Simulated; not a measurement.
# Ga4Y2, PBE: a self-consistent calculation at fixed positions

Program: an electronic-structure code (development build), plane waves with its own PAW datasets. The cell is strained, with displaced atoms. It was generated, and needn't be a real material.

## Input

Lengths are in Å, energies in eV and positions fractional. Keys for the starting density, mixing and convergence are left out.

```yaml
crystal:
  lattice:
    - [2.064854, 3.570009, 0.021744]
    - [-2.062016, 3.592888, 4.077763]
    - [2.050083, -3.536964, 4.022055]
  atoms:
    - { symbol: Ga, position: [0.349196, 0.392155, 0.087954] }
    - { symbol: Ga, position: [0.365191, 0.928851, 0.60085] }
    - { symbol: Ga, position: [0.666255, 0.06995, 0.439818] }
    - { symbol: Ga, position: [0.674723, 0.565546, 0.931022] }
    - { symbol: "Y", position: [0.993923, 0.01892, 0.023966] }
    - { symbol: "Y", position: [0.020249, 0.482693, 0.494071] }
kpoints:
  mp_grid: { grid: [5, 4, 4], shift: [0.5, 0.5, 0.0] }
magnetization:
  spin_polarized: false
scf:
  occupations: { method: fermi_dirac, width: 0.0623 }
  lower_state_search: "off"
hamiltonian:
  pseudopotentials: { kind: paw }
  xc: pbe
basis:
  ecutwfc: 420
```

## Result

- Free energy: -22832.6710 eV per cell, -3805.4452 eV per atom (its zero depends on the PAW datasets)
- Energy extrapolated to zero smearing: -22832.6525 eV per cell
- Valence electrons: 74
- k-points at the start of the run: 40
- Spin: not polarised

Electrons near each atom are the smooth valence density's integral over a sphere (radii in Å: Ga 1.40, Y 1.40). The spheres may overlap, only waves up to 11 Å⁻¹ are summed, and the values aren't ionic charges.

| Atom | Electrons |
|---|---|
| Ga 1 | 12.40 |
| Ga 2 | 12.45 |
| Ga 3 | 12.51 |
| Ga 4 | 12.30 |
| Y 5 | 8.93 |
| Y 6 | 8.93 |

Long-wave Fourier components of the smooth valence density, as its integral over the cell times exp(-iG·r), in electrons:

| h k l | d, Å | Re | Im |
|---|---|---|---|
| 0 1 0 | 5.377 | 1.27 | -4.45 |
| 0 0 1 | 5.326 | 0.19 | -0.23 |
| 0 1 1 | 4.050 | -27.9 | 0.19 |
| 1 1 0 | 3.691 | -3.61 | -0.05 |
| 1 0 -1 | 3.659 | 1.27 | 2.35 |
| 1 0 0 | 3.572 | -9.53 | 1.38 |
| 1 1 -1 | 3.567 | -3.17 | -1.23 |
| 0 1 -1 | 3.564 | -8.97 | -2.83 |
| 1 2 0 | 2.695 | 22.0 | 0.78 |
| 0 2 0 | 2.688 | 27.2 | 2.07 |
| 1 1 1 | 2.685 | 27.6 | -3.35 |
| 1 -1 -1 | 2.673 | 27.2 | -1.04 |
| 0 0 2 | 2.663 | 26.8 | -4.39 |
| 1 0 -2 | 2.659 | 22.0 | 1.91 |

This state isn't known to be the ground state.
